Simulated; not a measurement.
# RbF3V, r2SCAN: a self-consistent calculation at fixed positions

Program: an electronic-structure code (development build), plane waves with its own PAW datasets. The cell is disordered. It was generated, and needn't be a real material.

## Input

Lengths are in Å, energies in eV and positions fractional. Keys for the starting density, mixing and convergence are left out.

```yaml
crystal:
  lattice:
    - [4.090772, 0.862183, 0.824837]
    - [-0.369623, 4.323484, 1.472467]
    - [-0.551026, 0.439619, 4.630954]
  atoms:
    - { symbol: Rb, position: [0.634688, 0.612961, 0.871291] }
    - { symbol: F, position: [0.201002, 0.265477, 0.863764] }
    - { symbol: F, position: [0.847528, 0.99168, 0.163885] }
    - { symbol: F, position: [0.103176, 0.680147, 0.191732] }
    - { symbol: V, position: [0.076295, 0.160102, 0.467013] }
kpoints:
  mp_grid: { grid: [4, 5, 4], shift: [0.0, 0.5, 0.5] }
magnetization:
  spin_polarized: false
scf:
  occupations: { method: fermi_dirac }
  lower_state_search: "off"
hamiltonian:
  pseudopotentials: { kind: paw }
  xc: r2scan
basis:
  ecutwfc: 500
```

## Result

- Free energy: -8620.0883 eV per cell, -1724.0177 eV per atom (its zero depends on the PAW datasets)
- Energy extrapolated to zero smearing: -8619.9958 eV per cell
- Valence electrons: 43
- k-points at the start of the run: 40
- Spin: not polarised

Electrons near each atom are the smooth valence density's integral over a sphere (radii in Å: Rb 1.40, F 0.96, V 1.40). The spheres may overlap, only waves up to 11 Å⁻¹ are summed, and the values aren't ionic charges.

| Atom | Electrons |
|---|---|
| Rb 1 | 7.54 |
| F 2 | 6.70 |
| F 3 | 6.76 |
| F 4 | 6.74 |
| V 5 | 11.55 |

Long-wave Fourier components of the smooth valence density, as its integral over the cell times exp(-iG·r), in electrons:

| h k l | d, Å | Re | Im |
|---|---|---|---|
| 0 0 1 | 4.259 | 3.93 | -4.32 |
| 1 0 0 | 4.193 | 15.2 | -4.80 |
| 0 1 0 | 4.121 | 3.81 | -5.02 |
| 0 1 1 | 3.844 | -0.21 | 1.20 |
| 1 1 0 | 3.187 | -0.73 | -3.89 |
| 1 1 1 | 3.098 | 9.16 | 0.95 |
| 1 0 1 | 3.030 | -3.15 | -5.55 |
| 1 0 -1 | 2.948 | -6.42 | 12.3 |
| 1 -1 0 | 2.742 | 13.6 | 7.35 |
| 1 -1 -1 | 2.627 | -1.88 | -7.74 |
| 0 1 -1 | 2.497 | -9.28 | 11.2 |
| 0 1 2 | 2.314 | 10.9 | -11.6 |
| 0 2 1 | 2.248 | -1.54 | 0.06 |
| 1 1 -1 | 2.219 | -10.3 | 13.8 |

This state isn't known to be the ground state.
